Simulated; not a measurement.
# Tl4Sr4, r2SCAN: a self-consistent calculation at fixed positions

Program: an electronic-structure code (development build), plane waves with its own PAW datasets. The cell is a crystal's, with a point defect. It was generated, and needn't be a real material.

## Input

Lengths are in Å, energies in eV and positions fractional. Keys for the starting density, mixing and convergence are left out.

```yaml
crystal:
  lattice:
    - [8.377444, 4.12208, 0.030355]
    - [0.240396, 7.763367, -0.008736]
    - [0.017361, -0.004368, 3.963687]
  atoms:
    - { symbol: Tl, position: [0.987044, 0.991969, 0.008971] }
    - { symbol: Sr, position: [0.001688, 0.47374, 0.982149] }
    - { symbol: Sr, position: [0.503284, 0.217684, 0.997849] }
    - { symbol: Sr, position: [0.51596, 0.74586, 0.000624] }
    - { symbol: Tl, position: [0.236414, 0.14679, 0.576804] }
    - { symbol: Tl, position: [0.266784, 0.637333, 0.527857] }
    - { symbol: Tl, position: [0.751944, 0.366519, 0.493809] }
    - { symbol: Sr, position: [0.746672, 0.888661, 0.463765] }
kpoints:
  mp_grid: { grid: [3, 3, 5], shift: [0.0, 0.0, 0.0] }
magnetization:
  spin_polarized: false
scf:
  occupations: { method: fermi_dirac }
  lower_state_search: "off"
hamiltonian:
  pseudopotentials: { kind: paw }
  xc: r2scan
basis:
  ecutwfc: 500
```

## Result

- Free energy: -60055.1824 eV per cell, -7506.8978 eV per atom (its zero depends on the PAW datasets)
- Energy extrapolated to zero smearing: -60055.1058 eV per cell
- Valence electrons: 92
- k-points at the start of the run: 23
- Spin: not polarised

Electrons near each atom are the smooth valence density's integral over a sphere (radii in Å: Tl 1.40, Sr 1.40). The spheres may overlap, only waves up to 11 Å⁻¹ are summed, and the values aren't ionic charges.

| Atom | Electrons |
|---|---|
| Tl 1 | 11.27 |
| Sr 2 | 8.09 |
| Sr 3 | 8.10 |
| Sr 4 | 8.08 |
| Tl 5 | 11.37 |
| Tl 6 | 11.28 |
| Tl 7 | 11.34 |
| Sr 8 | 8.17 |

Long-wave Fourier components of the smooth valence density, as its integral over the cell times exp(-iG·r), in electrons:

| h k l | d, Å | Re | Im |
|---|---|---|---|
| 1 0 0 | 8.246 | 2.82 | -1.08 |
| 1 1 0 | 7.184 | 4.80 | -2.61 |
| 0 1 0 | 6.860 | 2.86 | -4.20 |
| 2 1 0 | 4.617 | 4.32 | 1.71 |
| 1 -1 0 | 4.362 | 0.88 | 2.25 |
| 2 0 0 | 4.123 | -5.80 | 0.16 |
| 0 0 1 | 3.964 | -4.52 | 4.27 |
| 1 2 0 | 3.877 | -6.09 | 9.43 |
| 2 2 0 | 3.592 | 6.33 | 4.97 |
| 1 0 1 | 3.584 | 9.78 | 3.35 |
| 1 0 -1 | 3.560 | -3.86 | 2.78 |
| 1 1 1 | 3.473 | 0.02 | -0.17 |
| 1 1 -1 | 3.469 | -4.88 | 4.14 |
| 0 1 -1 | 3.441 | 3.27 | 2.39 |

This state isn't known to be the ground state.
